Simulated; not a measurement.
# Ba4Bi4Zn2, PBE: a self-consistent calculation at fixed positions

Program: an electronic-structure code (development build), plane waves with its own PAW datasets. The cell matches entry 4315627 of the Crystallography Open Database, at 1.025 times its volume per atom.

## Input

Lengths are in Å, energies in eV and positions fractional. Keys for the starting density, mixing and convergence are left out.

```yaml
crystal:
  lattice:
    - [0.0, 0.0, 7.146839]
    - [7.220939, -3.669699, 3.57342]
    - [7.220939, 3.669699, -3.57342]
  atoms:
    - { symbol: Ba, position: [0.29327, 0.07086, 0.6574] }
    - { symbol: Ba, position: [0.70673, 0.92914, 0.3426] }
    - { symbol: Ba, position: [0.20673, 0.6574, 0.07086] }
    - { symbol: Ba, position: [0.79327, 0.3426, 0.92914] }
    - { symbol: Bi, position: [0.28871, 0.82502, 0.40244] }
    - { symbol: Bi, position: [0.71129, 0.17498, 0.59756] }
    - { symbol: Bi, position: [0.21129, 0.40244, 0.82502] }
    - { symbol: Bi, position: [0.78871, 0.59756, 0.17498] }
    - { symbol: Zn, position: [0.25, 0.5, 0.5] }
    - { symbol: Zn, position: [0.75, 0.5, 0.5] }
kpoints:
  mp_grid: { grid: [4, 3, 3], shift: [0.0, 0.5, 0.5] }
magnetization:
  spin_polarized: false
scf:
  occupations: { method: fermi_dirac }
  lower_state_search: "off"
hamiltonian:
  pseudopotentials: { kind: paw }
  xc: pbe
basis:
  ecutwfc: 420
```

## Result

- Free energy: -80030.1450 eV per cell, -8003.0145 eV per atom (its zero depends on the PAW datasets)
- Energy extrapolated to zero smearing: -80030.1268 eV per cell
- Valence electrons: 124
- k-points at the start of the run: 14
- Spin: not polarised

Electrons near each atom are the smooth valence density's integral over a sphere (radii in Å: Ba 1.40, Bi 1.40, Zn 1.40). The spheres may overlap, only waves up to 11 Å⁻¹ are summed, and the values aren't ionic charges.

| Atom | Electrons |
|---|---|
| Ba 1 | 7.35 |
| Ba 2 | 7.35 |
| Ba 3 | 7.35 |
| Ba 4 | 7.35 |
| Bi 5 | 12.95 |
| Bi 6 | 12.95 |
| Bi 7 | 12.95 |
| Bi 8 | 12.95 |
| Zn 9 | 11.14 |
| Zn 10 | 11.14 |

Long-wave Fourier components of the smooth valence density, as its integral over the cell times exp(-iG·r), in electrons:

| h k l | d, Å | Re | Im |
|---|---|---|---|
| 0 1 1 | 7.221 | 25.6 | 0.00 |
| 0 0 1 | 6.543 | -26.0 | 0.00 |
| 0 1 0 | 6.543 | -26.0 | 0.00 |
| 1 1 1 | 4.177 | -20.1 | 0.00 |
| 1 2 0 | 4.177 | 20.1 | 0.00 |
| 1 0 -2 | 4.177 | -20.1 | 0.00 |
| 1 -1 -1 | 4.177 | 20.1 | 0.00 |
| 0 1 2 | 4.025 | -18.3 | 0.00 |
| 0 2 1 | 4.025 | -18.3 | 0.00 |
| 0 1 -1 | 3.670 | -31.4 | 0.00 |
| 0 2 2 | 3.611 | -35.5 | 0.00 |
| 2 1 -1 | 3.573 | 37.3 | 0.00 |
| 0 0 2 | 3.272 | 15.0 | 0.00 |
| 0 2 0 | 3.272 | 15.0 | 0.00 |

This state isn't known to be the ground state.
